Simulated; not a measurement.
# Sc6Co2C8, PBE +U: a self-consistent calculation at fixed positions

Program: an electronic-structure code (development build), plane waves with its own PAW datasets. The cell matches entry 2300712 of the Crystallography Open Database, at 0.978 times its volume per atom.

## Input

Lengths are in Å, energies in eV and positions fractional. Keys for the starting density, mixing and convergence are left out.

```yaml
crystal:
  lattice:
    - [-1.67873901, 2.17000464, 5.95026885]
    - [1.67873901, -2.17000464, 5.95026885]
    - [3.35747803, 4.34000929, -11.9005377]
  atoms:
    - { symbol: Sc, position: [0.0, 0.5, 0.25] }
    - { symbol: Sc, position: [0.0, 0.5, 0.75] }
    - { symbol: Sc, position: [0.68806, 0.68806, 0.0] }
    - { symbol: Sc, position: [0.68806, 0.68806, 0.5] }
    - { symbol: Sc, position: [0.31194, 0.31194, 0.0] }
    - { symbol: Sc, position: [0.31194, 0.31194, 0.5] }
    - { symbol: Co, position: [0.5, 0.0, 0.25], spin: 3.0 }
    - { symbol: Co, position: [0.5, 0.0, 0.75], spin: 3.0 }
    - { symbol: C, position: [0.04146, 0.87509, 0.083185] }
    - { symbol: C, position: [0.04146, 0.87509, 0.583185] }
    - { symbol: C, position: [0.70872, 0.87509, 0.416815] }
    - { symbol: C, position: [0.70872, 0.87509, 0.916815] }
    - { symbol: C, position: [0.95854, 0.12491, 0.416815] }
    - { symbol: C, position: [0.95854, 0.12491, 0.916815] }
    - { symbol: C, position: [0.29128, 0.12491, 0.083185] }
    - { symbol: C, position: [0.29128, 0.12491, 0.583185] }
kpoints:
  mp_grid: { grid: [5, 6, 4], shift: [0.0, 0.5, 0.0] }
magnetization:
  spin_polarized: true
scf:
  occupations: { method: methfessel_paxton, width: 0.0398 }
  lower_state_search: "off"
hamiltonian:
  pseudopotentials: { kind: paw }
  xc: pbe
  hubbard:
    projectors: all-electron-ortho-atomic
    sites: [{ species: Co, l: d, u_eff: 3.78 }]
basis:
  ecutwfc: 420
```

## Result

- Free energy: -25076.2312 eV per cell, -1567.2644 eV per atom (its zero depends on the PAW datasets)
- Energy extrapolated to zero smearing: -25076.2312 eV per cell
- Valence electrons: 132
- k-points at the start of the run: 60
- Spin: collinear
- Total spin moment of the cell: about 1.8 μB

Electrons near each atom are the smooth valence density's integral over a sphere (radii in Å: Sc 1.40, Co 1.39, C 1.06). The spheres may overlap, only waves up to 11 Å⁻¹ are summed, and the values aren't ionic charges. The spin moments are the program's own, from other spheres that don't overlap.

| Atom | Electrons | Spin moment, μB |
|---|---|---|
| Sc 1 | 10.08 | -0.01 |
| Sc 2 | 10.08 | -0.01 |
| Sc 3 | 9.94 | -0.01 |
| Sc 4 | 9.94 | -0.01 |
| Sc 5 | 9.94 | -0.01 |
| Sc 6 | 9.94 | -0.01 |
| Co 7 | 17.28 | 0.96 |
| Co 8 | 17.28 | 0.96 |
| C 9 | 4.15 | 0.00 |
| C 10 | 4.15 | 0.00 |
| C 11 | 4.15 | 0.00 |
| C 12 | 4.15 | 0.00 |
| C 13 | 4.15 | 0.00 |
| C 14 | 4.15 | 0.00 |
| C 15 | 4.15 | 0.00 |
| C 16 | 4.15 | 0.00 |

Long-wave Fourier components of the smooth valence density, as its integral over the cell times exp(-iG·r), in electrons:

| h k l | d, Å | Re | Im |
|---|---|---|---|
| 1 1 -2 | 5.950 | 23.4 | 0.00 |
| 0 1 -2 | 4.077 | -16.4 | 0.00 |
| 1 0 0 | 4.077 | -16.4 | 0.00 |
| 1 0 -2 | 3.231 | 16.7 | 0.00 |
| 0 1 0 | 3.231 | 16.7 | 0.00 |
| 2 2 -4 | 2.975 | 19.4 | 0.00 |
| 1 2 -4 | 2.928 | 4.11 | 0.00 |
| 2 1 -2 | 2.928 | 4.11 | 0.00 |
| 0 0 2 | 2.656 | -3.89 | 0.00 |
| 1 -1 0 | 2.656 | -3.89 | 0.00 |
| 2 1 -4 | 2.563 | 20.8 | 0.00 |
| 1 2 -2 | 2.563 | 20.8 | 0.00 |
| 1 1 -4 | 2.425 | -47.4 | 0.00 |
| 1 1 0 | 2.425 | -47.4 | 0.00 |

This state isn't known to be the ground state.
